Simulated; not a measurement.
# Pd4Se4As4, PBE: a self-consistent calculation at fixed positions

Program: an electronic-structure code (development build), plane waves with its own PAW datasets. The cell is a crystal's, with a point defect. It was generated, and needn't be a real material.

## Input

Lengths are in Å, energies in eV and positions fractional. Keys for the starting density, mixing and convergence are left out.

```yaml
crystal:
  lattice:
    - [6.137692, 0.004918, 0.001523]
    - [0.004918, 6.1363, 0.0078]
    - [0.001523, 0.0078, 6.14184]
  atoms:
    - { symbol: Pd, position: [0.003868, 0.989114, 0.97882] }
    - { symbol: Pd, position: [0.495144, 0.033001, 0.50767] }
    - { symbol: Pd, position: [0.549877, 0.488582, 0.985114] }
    - { symbol: Pd, position: [0.045402, 0.502041, 0.490748] }
    - { symbol: Se, position: [0.633234, 0.643444, 0.626028] }
    - { symbol: As, position: [0.873059, 0.386716, 0.084251] }
    - { symbol: As, position: [0.116631, 0.879912, 0.421955] }
    - { symbol: As, position: [0.364642, 0.108658, 0.898691] }
    - { symbol: Se, position: [0.361868, 0.374947, 0.393319] }
    - { symbol: Se, position: [0.098861, 0.621231, 0.866125] }
    - { symbol: Se, position: [0.902695, 0.150568, 0.602633] }
    - { symbol: As, position: [0.609727, 0.866764, 0.141273] }
kpoints:
  mp_grid: { grid: [3, 3, 3], shift: [0.0, 0.5, 0.0] }
magnetization:
  spin_polarized: false
scf:
  occupations: { method: fermi_dirac }
  lower_state_search: "off"
hamiltonian:
  pseudopotentials: { kind: paw }
  xc: pbe
basis:
  ecutwfc: 420
```

## Result

- Free energy: -69193.1359 eV per cell, -5766.0947 eV per atom (its zero depends on the PAW datasets)
- Energy extrapolated to zero smearing: -69193.0348 eV per cell
- Valence electrons: 196
- k-points at the start of the run: 14
- Spin: not polarised

Electrons near each atom are the smooth valence density's integral over a sphere (radii in Å: Pd 1.40, Se 1.40, As 1.40). The spheres may overlap, only waves up to 11 Å⁻¹ are summed, and the values aren't ionic charges.

| Atom | Electrons |
|---|---|
| Pd 1 | 17.42 |
| Pd 2 | 17.46 |
| Pd 3 | 17.56 |
| Pd 4 | 17.74 |
| Se 5 | 14.92 |
| As 6 | 14.27 |
| As 7 | 14.05 |
| As 8 | 14.04 |
| Se 9 | 15.27 |
| Se 10 | 15.17 |
| Se 11 | 15.12 |
| As 12 | 13.96 |

Long-wave Fourier components of the smooth valence density, as the integral over the cell of the density times exp(-iG·r), in electrons:

| h k l | d, Å | Re | Im |
|---|---|---|---|
| 0 0 1 | 6.142 | -4.33 | 8.60 |
| 1 0 0 | 6.138 | 4.75 | -1.75 |
| 0 1 0 | 6.136 | -2.36 | -1.85 |
| 0 1 1 | 4.346 | -4.00 | 2.00 |
| 1 1 0 | 4.343 | -5.50 | -2.99 |
| 1 0 1 | 4.343 | -0.97 | 17.1 |
| 1 0 -1 | 4.340 | 0.10 | 4.25 |
| 1 -1 0 | 4.336 | 1.07 | -6.26 |
| 0 1 -1 | 4.335 | -0.42 | 3.28 |
| 1 1 1 | 3.550 | 20.5 | -6.51 |
| 1 -1 -1 | 3.545 | 8.93 | -12.1 |
| 1 1 -1 | 3.542 | 12.4 | -15.4 |
| 1 -1 1 | 3.540 | 18.0 | -10.9 |
| 0 0 2 | 3.071 | 62.2 | 4.97 |

This state isn't known to be the ground state.
